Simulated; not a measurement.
# Ge6Yb4, r2SCAN +U: a self-consistent calculation at fixed positions

Program: an electronic-structure code (development build), plane waves with its own PAW datasets. The cell is a slab in vacuum. It was generated, and needn't be a real material.

## Input

Lengths are in Å, energies in eV and positions fractional. Keys for the starting density, mixing and convergence are left out.

```yaml
crystal:
  lattice:
    - [3.896092, 0.0, 0.0]
    - [0.056447, -7.030297, 0.0]
    - [0.0, 0.0, 18.47847]
  atoms:
    - { symbol: Ge, position: [0.04972, 0.028206, 0.308338] }
    - { symbol: Ge, position: [0.007553, 0.538206, 0.148266] }
    - { symbol: Ge, position: [0.923728, 0.914154, 0.099206] }
    - { symbol: Ge, position: [0.03573, 0.393925, 0.375781] }
    - { symbol: Ge, position: [0.868017, 0.12648, 0.187202] }
    - { symbol: Ge, position: [0.99482, 0.602052, 0.274673] }
    - { symbol: Yb, position: [0.454468, 0.68598, 0.031158] }
    - { symbol: Yb, position: [0.550293, 0.188087, 0.058659] }
    - { symbol: Yb, position: [0.507308, 0.318872, 0.273245] }
    - { symbol: Yb, position: [0.480123, 0.850153, 0.204944] }
kpoints:
  mp_grid: { grid: [5, 3, 1], shift: [0.0, 0.5, 0.0] }
magnetization:
  spin_polarized: false
scf:
  occupations: { method: fermi_dirac, width: 0.0423 }
hamiltonian:
  pseudopotentials: { kind: paw }
  xc: r2scan
  hubbard:
    projectors: all-electron-ortho-atomic
    sites: [{ species: Yb, l: f, u_eff: 5.39 }]
basis:
  ecutwfc: 500
```

## Result

- Free energy: -81037.3759 eV per cell, -8103.7376 eV per atom (its zero depends on the PAW datasets)
- Energy extrapolated to zero smearing: -81037.3527 eV per cell
- Valence electrons: 180
- k-points at the start of the run: 8
- Spin: not polarised

Electrons near each atom are the smooth valence density's integral over a sphere (radii in Å: Ge 1.40, Yb 1.40). The spheres may overlap, only waves up to 11 Å⁻¹ are summed, and the values aren't ionic charges.

| Atom | Electrons |
|---|---|
| Ge 1 | 12.89 |
| Ge 2 | 12.94 |
| Ge 3 | 13.52 |
| Ge 4 | 12.82 |
| Ge 5 | 13.58 |
| Ge 6 | 13.22 |
| Yb 7 | 22.15 |
| Yb 8 | 22.22 |
| Yb 9 | 22.41 |
| Yb 10 | 22.44 |

Eigenvalues of the Hubbard occupation matrices (for one spin):

- Yb 7 4f: 0.99 0.99 0.99 1.00 1.00 1.00 1.00
- Yb 8 4f: 0.99 0.99 0.99 0.99 1.00 1.00 1.00
- Yb 9 4f: 0.97 0.98 0.98 0.99 0.99 0.99 0.99
- Yb 10 4f: 0.97 0.98 0.99 0.99 0.99 0.99 0.99

Long-wave Fourier components of the smooth valence density, as its integral over the cell times exp(-iG·r), in electrons:

| h k l | d, Å | Re | Im |
|---|---|---|---|
| 0 0 1 | 18.479 | 56.3 | -128 |
| 0 0 2 | 9.239 | -34.7 | -38.4 |
| 0 1 0 | 7.030 | 3.28 | -4.38 |
| 0 1 1 | 6.571 | 5.26 | 13.6 |
| 0 1 -1 | 6.571 | 21.6 | 21.4 |
| 0 0 3 | 6.160 | 18.7 | -1.26 |
| 0 1 2 | 5.595 | 15.8 | -11.5 |
| 0 1 -2 | 5.595 | -21.2 | 30.2 |
| 0 1 3 | 4.633 | -16.8 | -14.7 |
| 0 1 -3 | 4.633 | -14.7 | -11.6 |
| 0 0 4 | 4.620 | 21.0 | -34.3 |
| 1 0 0 | 3.896 | -12.9 | 6.44 |
| 0 1 4 | 3.861 | -18.6 | 10.8 |
| 0 1 -4 | 3.861 | 13.6 | 5.37 |

This state isn't known to be the ground state.
